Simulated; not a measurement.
# B2Ba2, r2SCAN: a self-consistent calculation at fixed positions

Program: an electronic-structure code (development build), plane waves with its own PAW datasets. The cell is a known structure type with other elements put in, then strained and with its atoms displaced. It was generated, and needn't be a real material.

## Input

Lengths are in Å, energies in eV and positions fractional. Keys for the starting density, mixing and convergence are left out.

```yaml
crystal:
  lattice:
    - [2.444651, 4.232739, 0.009494]
    - [-2.363232, 4.185732, 0.048673]
    - [-0.041992, 0.035994, 4.969118]
  atoms:
    - { symbol: B, position: [0.013313, 0.952995, 0.951375] }
    - { symbol: B, position: [0.995722, 0.962949, 0.555789] }
    - { symbol: Ba, position: [0.302302, 0.327108, 0.222697] }
    - { symbol: Ba, position: [0.58787, 0.675871, 0.730291] }
kpoints:
  mp_grid: { grid: [4, 4, 4], shift: [0.5, 0.5, 0.5] }
magnetization:
  spin_polarized: false
scf:
  occupations: { method: fermi_dirac }
  lower_state_search: "off"
hamiltonian:
  pseudopotentials: { kind: paw }
  xc: r2scan
basis:
  ecutwfc: 500
```

## Result

- Free energy: -12238.6798 eV per cell, -3059.6700 eV per atom (its zero depends on the PAW datasets)
- Energy extrapolated to zero smearing: -12238.6263 eV per cell
- Valence electrons: 26
- k-points at the start of the run: 32
- Spin: not polarised

Electrons near each atom are the smooth valence density's integral over a sphere (radii in Å: B 1.15, Ba 1.40). The spheres may overlap, only waves up to 11 Å⁻¹ are summed, and the values aren't ionic charges.

| Atom | Electrons |
|---|---|
| B 1 | 2.44 |
| B 2 | 2.42 |
| Ba 3 | 7.42 |
| Ba 4 | 7.52 |

Long-wave Fourier components of the smooth valence density, as its integral over the cell times exp(-iG·r), in electrons:

| h k l | d, Å | Re | Im |
|---|---|---|---|
| 0 0 1 | 4.968 | 0.34 | 1.65 |
| 1 0 0 | 4.210 | -2.20 | -2.48 |
| 1 1 0 | 4.208 | -0.10 | -0.49 |
| 0 1 0 | 4.139 | -0.86 | 1.18 |
| 1 1 1 | 3.234 | 6.13 | 4.12 |
| 1 0 -1 | 3.224 | 5.88 | 0.01 |
| 0 1 1 | 3.214 | -7.16 | 0.01 |
| 1 0 1 | 3.200 | -5.39 | -2.12 |
| 1 1 -1 | 3.189 | -6.68 | -2.27 |
| 0 1 -1 | 3.147 | 6.76 | -1.73 |
| 0 0 2 | 2.484 | -2.94 | -1.36 |
| 2 1 0 | 2.444 | 4.62 | 2.72 |
| 1 -1 0 | 2.403 | 4.97 | 0.81 |
| 1 2 0 | 2.403 | 5.09 | 2.01 |

This state isn't known to be the ground state.
